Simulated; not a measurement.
# CaTiO3, PBE: a self-consistent calculation at fixed positions

Program: an electronic-structure code (development build), plane waves with its own PAW datasets. The cell is a known structure type with other elements put in, at an estimated volume. It was generated, and needn't be a real material.

## Input

Lengths are in Å, energies in eV and positions fractional. Keys for the starting density, mixing and convergence are left out.

```yaml
crystal:
  lattice:
    - [3.82938797, 0.0, 0.0]
    - [0.0, 3.82938797, 0.0]
    - [0.0, 0.0, 3.82938797]
  atoms:
    - { symbol: Ca, position: [0.5, 0.5, 0.5] }
    - { symbol: Ti, position: [0.0, 0.0, 0.0] }
    - { symbol: O, position: [0.5, 0.0, 0.0] }
    - { symbol: O, position: [0.0, 0.5, 0.0] }
    - { symbol: O, position: [0.0, 0.0, 0.5] }
kpoints:
  mp_grid: { grid: [5, 5, 5], shift: [0.0, 0.0, 0.0] }
magnetization:
  spin_polarized: false
scf:
  occupations: { method: cold, width: 0.0858 }
  lower_state_search: "off"
hamiltonian:
  pseudopotentials: { kind: paw }
  xc: pbe
basis:
  ecutwfc: 420
```

## Result

- Free energy: -6026.7638 eV per cell, -1205.3528 eV per atom (its zero depends on the PAW datasets)
- Energy extrapolated to zero smearing: -6026.7638 eV per cell
- Valence electrons: 40
- k-points at the start of the run: 10
- Spin: not polarised

Electrons near each atom are the smooth valence density's integral over a sphere (radii in Å: Ca 1.40, Ti 1.40, O 0.95). The spheres may overlap, only waves up to 11 Å⁻¹ are summed, and the values aren't ionic charges.

| Atom | Electrons |
|---|---|
| Ca 1 | 8.37 |
| Ti 2 | 12.45 |
| O 3 | 5.77 |
| O 4 | 5.77 |
| O 5 | 5.77 |

Long-wave Fourier components of the smooth valence density, as its integral over the cell times exp(-iG·r), in electrons:

| h k l | d, Å | Re | Im |
|---|---|---|---|
| 0 0 1 | 3.829 | 6.89 | 0.00 |
| 0 1 0 | 3.829 | 6.89 | 0.00 |
| 1 0 0 | 3.829 | 6.89 | 0.00 |
| 0 1 1 | 2.708 | 7.48 | 0.00 |
| 0 1 -1 | 2.708 | 7.48 | 0.00 |
| 1 0 1 | 2.708 | 7.48 | 0.00 |
| 1 0 -1 | 2.708 | 7.48 | 0.00 |
| 1 1 0 | 2.708 | 7.48 | 0.00 |
| 1 -1 0 | 2.708 | 7.48 | 0.00 |
| 1 1 1 | 2.211 | -9.12 | 0.00 |
| 1 1 -1 | 2.211 | -9.12 | 0.00 |
| 1 -1 1 | 2.211 | -9.12 | 0.00 |
| 1 -1 -1 | 2.211 | -9.12 | 0.00 |
| 0 0 2 | 1.915 | 16.4 | 0.00 |

This state isn't known to be the ground state.
